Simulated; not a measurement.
# Ru4Se8, revPBE with spin-orbit coupling: a self-consistent calculation at fixed positions

Program: an electronic-structure code (development build), plane waves with its own PAW datasets. The cell is a known structure type with other elements put in, at an estimated volume. It was generated, and needn't be a real material.

## Input

Lengths are in Å, energies in eV and positions fractional. Keys for the starting density, mixing and convergence are left out.

```yaml
crystal:
  lattice:
    - [7.098957, 0.0, 0.0]
    - [0.0, 7.098957, 0.0]
    - [0.0, 0.0, 7.098957]
  atoms:
    - { symbol: Ru, position: [0.0, 0.0, 0.0] }
    - { symbol: Ru, position: [0.5, 0.0, 0.5] }
    - { symbol: Ru, position: [0.5, 0.5, 0.0] }
    - { symbol: Ru, position: [0.0, 0.5, 0.5] }
    - { symbol: Se, position: [0.625, 0.625, 0.625] }
    - { symbol: Se, position: [0.875, 0.375, 0.125] }
    - { symbol: Se, position: [0.125, 0.875, 0.375] }
    - { symbol: Se, position: [0.375, 0.125, 0.875] }
    - { symbol: Se, position: [0.375, 0.375, 0.375] }
    - { symbol: Se, position: [0.125, 0.625, 0.875] }
    - { symbol: Se, position: [0.875, 0.125, 0.625] }
    - { symbol: Se, position: [0.625, 0.875, 0.125] }
kpoints:
  mp_grid: { grid: [3, 3, 3], shift: [0.0, 0.0, 0.0] }
magnetization:
  noncollinear: true
  spin_orbit: true
scf:
  occupations: { method: fermi_dirac }
hamiltonian:
  pseudopotentials: { kind: paw_fr }
  xc: revpbe
basis:
  ecutwfc: 420
```

## Result

- Free energy: -67321.5012 eV per cell, -5610.1251 eV per atom (its zero depends on the PAW datasets)
- Energy extrapolated to zero smearing: -67321.3380 eV per cell
- Valence electrons: 192
- k-points at the start of the run: 4
- Spin: spinor wavefunctions, with every site's spin moment under 0.01 μB

Electrons near each atom are the smooth valence density's integral over a sphere (radii in Å: Ru 1.40, Se 1.40). The spheres may overlap, only waves up to 11 Å⁻¹ are summed, and the values aren't ionic charges.

| Atom | Electrons |
|---|---|
| Ru 1 | 14.41 |
| Ru 2 | 14.41 |
| Ru 3 | 14.41 |
| Ru 4 | 14.41 |
| Se 5 | 14.62 |
| Se 6 | 14.62 |
| Se 7 | 14.62 |
| Se 8 | 14.62 |
| Se 9 | 14.62 |
| Se 10 | 14.62 |
| Se 11 | 14.62 |
| Se 12 | 14.62 |

Long-wave Fourier components of the smooth valence density, as its integral over the cell times exp(-iG·r), in electrons:

| h k l | d, Å | Re | Im |
|---|---|---|---|
| 1 1 1 | 4.099 | 11.8 | 0.00 |
| 1 1 -1 | 4.099 | 11.8 | 0.00 |
| 1 -1 1 | 4.099 | 11.8 | 0.00 |
| 1 -1 -1 | 4.099 | 11.8 | 0.00 |
| 0 0 2 | 3.550 | 43.7 | 0.00 |
| 0 2 0 | 3.550 | 43.7 | 0.00 |
| 2 0 0 | 3.550 | 43.7 | 0.00 |
| 0 2 1 | 3.175 | 63.1 | 0.00 |
| 0 2 -1 | 3.175 | -63.1 | 0.00 |
| 1 0 2 | 3.175 | 63.1 | 0.00 |
| 1 0 -2 | 3.175 | -63.1 | 0.00 |
| 2 1 0 | 3.175 | 63.1 | 0.00 |
| 2 -1 0 | 3.175 | -63.1 | 0.00 |
| 1 1 2 | 2.898 | -42.2 | 0.00 |

This state isn't known to be the ground state.
